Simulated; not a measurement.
# BiKO6Li6, r2SCAN: a self-consistent calculation at fixed positions

Program: an electronic-structure code (development build), plane waves with its own PAW datasets. The cell is a slab in vacuum. It was generated, and needn't be a real material.

## Input

Lengths are in Å, energies in eV and positions fractional. Keys for the starting density, mixing and convergence are left out.

```yaml
crystal:
  lattice:
    - [6.886057, 0.0, 0.0]
    - [-1.702166, -5.352666, 0.0]
    - [0.0, 0.0, 15.148462]
  atoms:
    - { symbol: Bi, position: [0.539219, 0.992757, 0.232117] }
    - { symbol: K, position: [0.067882, 0.461218, 0.237368] }
    - { symbol: O, position: [0.189857, 0.326586, 0.0673] }
    - { symbol: O, position: [0.694955, 0.255204, 0.138666] }
    - { symbol: O, position: [0.815323, 0.895892, 0.249261] }
    - { symbol: O, position: [0.516749, 0.715923, 0.138043] }
    - { symbol: O, position: [0.31816, 0.07815, 0.240664] }
    - { symbol: O, position: [0.007698, 0.723332, 0.058725] }
    - { symbol: Li, position: [0.728829, 0.654441, 0.147657] }
    - { symbol: Li, position: [0.062424, 0.019302, 0.1572] }
    - { symbol: Li, position: [0.418019, 0.345556, 0.155748] }
    - { symbol: Li, position: [0.922869, 0.341508, 0.061364] }
    - { symbol: Li, position: [0.565393, 0.0203, 0.048451] }
    - { symbol: Li, position: [0.230652, 0.6422, 0.057822] }
kpoints:
  mp_grid: { grid: [3, 4, 1], shift: [0.5, 0.5, 0.0] }
magnetization:
  spin_polarized: false
scf:
  occupations: { method: fermi_dirac }
  lower_state_search: "off"
hamiltonian:
  pseudopotentials: { kind: paw }
  xc: r2scan
basis:
  ecutwfc: 500
```

## Result

- Free energy: -18595.6141 eV per cell, -1328.2581 eV per atom (its zero depends on the PAW datasets)
- Energy extrapolated to zero smearing: -18595.5108 eV per cell
- Valence electrons: 78
- k-points at the start of the run: 6
- Spin: not polarised

Electrons near each atom are the smooth valence density's integral over a sphere (radii in Å: Bi 1.40, K 1.40, O 0.95, Li 1.40). The spheres may overlap, only waves up to 11 Å⁻¹ are summed, and the values aren't ionic charges.

| Atom | Electrons |
|---|---|
| Bi 1 | 13.64 |
| K 2 | 7.83 |
| O 3 | 5.59 |
| O 4 | 5.72 |
| O 5 | 5.55 |
| O 6 | 5.75 |
| O 7 | 5.89 |
| O 8 | 5.53 |
| Li 9 | 4.28 |
| Li 10 | 2.95 |
| Li 11 | 3.52 |
| Li 12 | 3.56 |
| Li 13 | 2.86 |
| Li 14 | 4.34 |

Long-wave Fourier components of the smooth valence density, as its integral over the cell times exp(-iG·r), in electrons:

| h k l | d, Å | Re | Im |
|---|---|---|---|
| 0 0 1 | 15.149 | 34.7 | -58.9 |
| 0 0 2 | 7.574 | -22.7 | -37.6 |
| 1 0 0 | 6.562 | -4.65 | 0.23 |
| 1 0 1 | 6.021 | 4.22 | 6.12 |
| 1 0 -1 | 6.021 | -0.60 | -9.62 |
| 0 1 0 | 5.353 | 8.35 | -0.56 |
| 0 0 3 | 5.050 | -15.4 | 4.38 |
| 0 1 1 | 5.047 | -5.02 | -11.1 |
| 0 1 -1 | 5.047 | -3.12 | 10.9 |
| 1 0 2 | 4.960 | 12.8 | -1.40 |
| 1 0 -2 | 4.960 | 10.1 | -8.46 |
| 1 -1 0 | 4.947 | -11.1 | 6.88 |
| 1 -1 1 | 4.702 | 2.23 | 11.2 |
| 1 -1 -1 | 4.702 | -9.06 | -6.43 |

This state isn't known to be the ground state.
